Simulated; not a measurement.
# Li2K2Se2, r2SCAN: a self-consistent calculation at fixed positions

Program: an electronic-structure code (development build), plane waves with its own PAW datasets. The cell matches entry 7222979 of the Crystallography Open Database, at 1.019 times its volume per atom.

## Input

Lengths are in Å, energies in eV and positions fractional. Keys for the starting density, mixing and convergence are left out.

```yaml
crystal:
  lattice:
    - [4.544851, 0.0, 0.0]
    - [0.0, 4.544851, 0.0]
    - [0.0, 0.0, 7.285647]
  atoms:
    - { symbol: Li, position: [0.75, 0.25, 0.0] }
    - { symbol: Li, position: [0.25, 0.75, 0.0] }
    - { symbol: K, position: [0.25, 0.25, 0.6453] }
    - { symbol: K, position: [0.75, 0.75, 0.3547] }
    - { symbol: Se, position: [0.25, 0.25, 0.1996] }
    - { symbol: Se, position: [0.75, 0.75, 0.8004] }
kpoints:
  mp_grid: { grid: [4, 4, 3], shift: [0.0, 0.0, 0.5] }
magnetization:
  spin_polarized: false
scf:
  occupations: { method: gaussian, width: 0.0848 }
  lower_state_search: "off"
hamiltonian:
  pseudopotentials: { kind: paw }
  xc: r2scan
basis:
  ecutwfc: 500
```

## Result

- Free energy: -14459.8891 eV per cell, -2409.9815 eV per atom (its zero depends on the PAW datasets)
- Energy extrapolated to zero smearing: -14459.8891 eV per cell
- Valence electrons: 56
- k-points at the start of the run: 12
- Spin: not polarised

Electrons near each atom are the smooth valence density's integral over a sphere (radii in Å: Li 1.40, K 1.40, Se 1.40). The spheres may overlap, only waves up to 11 Å⁻¹ are summed, and the values aren't ionic charges.

| Atom | Electrons |
|---|---|
| Li 1 | 2.64 |
| Li 2 | 2.64 |
| K 3 | 7.83 |
| K 4 | 7.83 |
| Se 5 | 15.08 |
| Se 6 | 15.08 |

Long-wave Fourier components of the smooth valence density, as the integral over the cell of the density times exp(-iG·r), in electrons:

| h k l | d, Å | Re | Im |
|---|---|---|---|
| 0 0 1 | 7.286 | 5.05 | 0.00 |
| 0 1 1 | 3.856 | -14.5 | 0.00 |
| 0 1 -1 | 3.856 | 14.5 | 0.00 |
| 1 0 1 | 3.856 | -14.5 | 0.00 |
| 1 0 -1 | 3.856 | 14.5 | 0.00 |
| 0 0 2 | 3.643 | -18.9 | 0.00 |
| 1 1 0 | 3.214 | -29.8 | 0.00 |
| 1 -1 0 | 3.214 | 29.8 | 0.00 |
| 1 1 1 | 2.940 | 3.03 | 0.00 |
| 1 1 -1 | 2.940 | 3.03 | 0.00 |
| 1 -1 1 | 2.940 | -3.03 | 0.00 |
| 1 -1 -1 | 2.940 | -3.03 | 0.00 |
| 0 1 2 | 2.842 | -21.7 | 0.00 |
| 0 1 -2 | 2.842 | 21.7 | 0.00 |

This state isn't known to be the ground state.
